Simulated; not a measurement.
# Ho4Si8Pt8, PBE: a self-consistent calculation at fixed positions

Program: an electronic-structure code (development build), plane waves with its own PAW datasets. The cell is a slab in vacuum. It was generated, and needn't be a real material.

## Input

Lengths are in Å, energies in eV and positions fractional. Keys for the starting density, mixing and convergence are left out.

```yaml
crystal:
  lattice:
    - [4.288135, 0.0, 0.0]
    - [-2.163623, 5.383797, 0.0]
    - [0.0, 0.0, 26.466533]
  atoms:
    - { symbol: Ho, position: [0.120774, 0.290391, 0.13001] }
    - { symbol: Ho, position: [0.270735, 0.536883, 0.272034] }
    - { symbol: Ho, position: [0.411077, 0.85855, 0.43087] }
    - { symbol: Ho, position: [0.45546, 0.114394, 0.564794] }
    - { symbol: Si, position: [0.660175, 0.323166, 0.041029] }
    - { symbol: Si, position: [0.855075, 0.642205, 0.179536] }
    - { symbol: Si, position: [0.870005, 0.896605, 0.321759] }
    - { symbol: Si, position: [0.003064, 0.203154, 0.4745] }
    - { symbol: Si, position: [0.437678, 0.878832, 0.072632] }
    - { symbol: Si, position: [0.584952, 0.222934, 0.22808] }
    - { symbol: Si, position: [0.756129, 0.524485, 0.361852] }
    - { symbol: Si, position: [0.83869, 0.789754, 0.509321] }
    - { symbol: Pt, position: [0.918609, 0.737418, 0.091749] }
    - { symbol: Pt, position: [0.996177, 0.991192, 0.245475] }
    - { symbol: Pt, position: [0.057024, 0.268487, 0.388468] }
    - { symbol: Pt, position: [0.211771, 0.510787, 0.523518] }
    - { symbol: Pt, position: [0.280354, 0.550148, 0.01505] }
    - { symbol: Pt, position: [0.412768, 0.8333, 0.168138] }
    - { symbol: Pt, position: [0.496239, 0.071613, 0.316154] }
    - { symbol: Pt, position: [0.718067, 0.424186, 0.45979] }
kpoints:
  mp_grid: { grid: [5, 4, 1], shift: [0.5, 0.5, 0.0] }
magnetization:
  spin_polarized: false
scf:
  occupations: { method: fermi_dirac }
  lower_state_search: "off"
hamiltonian:
  pseudopotentials: { kind: paw }
  xc: pbe
basis:
  ecutwfc: 420
```

## Result

- Free energy: -150549.0828 eV per cell, -7527.4541 eV per atom (its zero depends on the PAW datasets)
- Energy extrapolated to zero smearing: -150547.5977 eV per cell
- Valence electrons: 260
- k-points at the start of the run: 10
- Spin: not polarised

Electrons near each atom are the smooth valence density's integral over a sphere (radii in Å: Ho 1.40, Si 1.40, Pt 1.40). The spheres may overlap, only waves up to 11 Å⁻¹ are summed, and the values aren't ionic charges.

| Atom | Electrons |
|---|---|
| Ho 1 | 18.89 |
| Ho 2 | 18.97 |
| Ho 3 | 18.96 |
| Ho 4 | 18.88 |
| Si 5 | 3.21 |
| Si 6 | 3.85 |
| Si 7 | 4.50 |
| Si 8 | 4.78 |
| Si 9 | 4.07 |
| Si 10 | 3.57 |
| Si 11 | 3.48 |
| Si 12 | 3.56 |
| Pt 13 | 17.32 |
| Pt 14 | 17.36 |
| Pt 15 | 17.12 |
| Pt 16 | 17.25 |
| Pt 17 | 16.91 |
| Pt 18 | 17.19 |
| Pt 19 | 17.26 |
| Pt 20 | 17.39 |

Long-wave Fourier components of the smooth valence density, as its integral over the cell times exp(-iG·r), in electrons:

| h k l | d, Å | Re | Im |
|---|---|---|---|
| 0 0 1 | 26.466 | -42.9 | -128 |
| 0 0 2 | 13.233 | 31.3 | -17.0 |
| 0 0 3 | 8.822 | -28.8 | -16.4 |
| 0 0 4 | 6.617 | 16.0 | -19.5 |
| 0 1 0 | 5.384 | -6.54 | -3.71 |
| 0 0 5 | 5.293 | -12.3 | -4.36 |
| 0 1 1 | 5.276 | -5.11 | 19.8 |
| 0 1 -1 | 5.276 | -16.9 | 36.8 |
| 0 1 2 | 4.987 | -21.5 | -1.72 |
| 0 1 -2 | 4.987 | -46.3 | -3.62 |
| 0 1 3 | 4.596 | 9.51 | 11.5 |
| 0 1 -3 | 4.596 | -7.09 | -22.8 |
| 0 0 6 | 4.411 | -17.6 | 13.5 |
| 0 1 4 | 4.176 | -39.1 | 15.4 |

This state isn't known to be the ground state.
